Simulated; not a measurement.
# Na6N2, PBE: a self-consistent calculation at fixed positions

Program: an electronic-structure code (development build), plane waves with its own PAW datasets. The cell is a known structure type with other elements put in, then strained and with its atoms displaced. It was generated, and needn't be a real material.

## Input

Lengths are in Å, energies in eV and positions fractional. Keys for the starting density, mixing and convergence are left out.

```yaml
crystal:
  lattice:
    - [2.403367, 4.21754, -0.002962]
    - [-2.371432, 4.199102, -0.008597]
    - [0.010001, -0.011844, 8.449482]
  atoms:
    - { symbol: Na, position: [0.017699, 0.982887, 0.247547] }
    - { symbol: Na, position: [0.974803, 0.012206, 0.749837] }
    - { symbol: Na, position: [0.371268, 0.310145, 0.569182] }
    - { symbol: Na, position: [0.687567, 0.644411, 0.080319] }
    - { symbol: Na, position: [0.358106, 0.302116, 0.918186] }
    - { symbol: Na, position: [0.676256, 0.674179, 0.424948] }
    - { symbol: "N", position: [0.34484, 0.33894, 0.245296] }
    - { symbol: "N", position: [0.69808, 0.638484, 0.750695] }
kpoints:
  mp_grid: { grid: [4, 4, 2], shift: [0.0, 0.5, 0.5] }
magnetization:
  spin_polarized: false
scf:
  occupations: { method: fermi_dirac }
  lower_state_search: "off"
hamiltonian:
  pseudopotentials: { kind: paw }
  xc: pbe
basis:
  ecutwfc: 420
```

## Result

- Free energy: -9683.1506 eV per cell, -1210.3938 eV per atom (its zero depends on the PAW datasets)
- Energy extrapolated to zero smearing: -9683.1355 eV per cell
- Valence electrons: 64
- k-points at the start of the run: 16
- Spin: not polarised

Electrons near each atom are the smooth valence density's integral over a sphere (radii in Å: Na 1.40, N 1.02). The spheres may overlap, only waves up to 11 Å⁻¹ are summed, and the values aren't ionic charges.

| Atom | Electrons |
|---|---|
| Na 1 | 8.27 |
| Na 2 | 8.28 |
| Na 3 | 8.25 |
| Na 4 | 8.25 |
| Na 5 | 8.25 |
| Na 6 | 8.25 |
| N 7 | 4.37 |
| N 8 | 4.37 |

Long-wave Fourier components of the smooth valence density, as its integral over the cell times exp(-iG·r), in electrons:

| h k l | d, Å | Re | Im |
|---|---|---|---|
| 0 0 1 | 8.449 | -0.15 | -0.21 |
| 0 0 2 | 4.225 | -6.80 | -0.06 |
| 1 1 0 | 4.208 | -4.36 | 1.40 |
| 1 0 0 | 4.167 | -5.11 | 3.21 |
| 0 1 0 | 4.139 | -3.49 | -1.61 |
| 1 1 -1 | 3.771 | 4.80 | -0.83 |
| 1 1 1 | 3.763 | -4.61 | -0.85 |
| 1 0 1 | 3.738 | 2.89 | -0.73 |
| 1 0 -1 | 3.736 | -0.80 | 0.41 |
| 0 1 -1 | 3.722 | -7.00 | -1.60 |
| 0 1 1 | 3.712 | 5.96 | 0.26 |
| 1 1 -2 | 2.986 | -17.3 | 1.33 |
| 1 1 2 | 2.977 | -18.4 | -1.62 |
| 1 0 2 | 2.968 | -17.5 | -0.17 |

This state isn't known to be the ground state.
